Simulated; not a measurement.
# La3GaBr3, PBEsol: a self-consistent calculation at fixed positions

Program: an electronic-structure code (development build), plane waves with its own PAW datasets. The cell is a known structure type with other elements put in, at an estimated volume. It was generated, and needn't be a real material.

## Input

Lengths are in Å, energies in eV and positions fractional. Keys for the starting density, mixing and convergence are left out.

```yaml
crystal:
  lattice:
    - [6.092708, 0.0, 0.0]
    - [0.0, 6.092708, 0.0]
    - [0.0, 0.0, 6.092708]
  atoms:
    - { symbol: La, position: [0.5, 0.5, 0.0] }
    - { symbol: La, position: [0.0, 0.5, 0.5] }
    - { symbol: La, position: [0.5, 0.0, 0.5] }
    - { symbol: Ga, position: [0.5, 0.5, 0.5] }
    - { symbol: Br, position: [0.5, 0.0, 0.0] }
    - { symbol: Br, position: [0.0, 0.5, 0.0] }
    - { symbol: Br, position: [0.0, 0.0, 0.5] }
kpoints:
  mp_grid: { grid: [3, 3, 3], shift: [0.0, 0.0, 0.0] }
magnetization:
  spin_polarized: false
scf:
  occupations: { method: fermi_dirac }
  lower_state_search: "off"
hamiltonian:
  pseudopotentials: { kind: paw }
  xc: pbesol
basis:
  ecutwfc: 420
```

## Result

- Free energy: -30446.3960 eV per cell, -4349.4851 eV per atom (its zero depends on the PAW datasets)
- Energy extrapolated to zero smearing: -30446.3527 eV per cell
- Valence electrons: 67
- k-points at the start of the run: 4
- Spin: not polarised

Electrons near each atom are the smooth valence density's integral over a sphere (radii in Å: La 1.40, Ga 1.40, Br 1.40). The spheres may overlap, only waves up to 11 Å⁻¹ are summed, and the values aren't ionic charges.

| Atom | Electrons |
|---|---|
| La 1 | 8.21 |
| La 2 | 8.21 |
| La 3 | 8.21 |
| Ga 4 | 12.12 |
| Br 5 | 6.13 |
| Br 6 | 6.13 |
| Br 7 | 6.13 |

Long-wave Fourier components of the smooth valence density, as its integral over the cell times exp(-iG·r), in electrons:

| h k l | d, Å | Re | Im |
|---|---|---|---|
| 0 0 1 | 6.093 | -14.6 | 0.00 |
| 0 1 0 | 6.093 | -14.6 | 0.00 |
| 1 0 0 | 6.093 | -14.6 | 0.00 |
| 0 1 1 | 4.308 | 0.02 | 0.00 |
| 0 1 -1 | 4.308 | 0.02 | 0.00 |
| 1 0 1 | 4.308 | 0.02 | 0.00 |
| 1 0 -1 | 4.308 | 0.02 | 0.00 |
| 1 1 0 | 4.308 | 0.02 | 0.00 |
| 1 -1 0 | 4.308 | 0.02 | 0.00 |
| 1 1 1 | 3.518 | -5.68 | 0.00 |
| 1 1 -1 | 3.518 | -5.68 | 0.00 |
| 1 -1 1 | 3.518 | -5.68 | 0.00 |
| 1 -1 -1 | 3.518 | -5.68 | 0.00 |
| 0 0 2 | 3.046 | 30.2 | 0.00 |

This state isn't known to be the ground state.
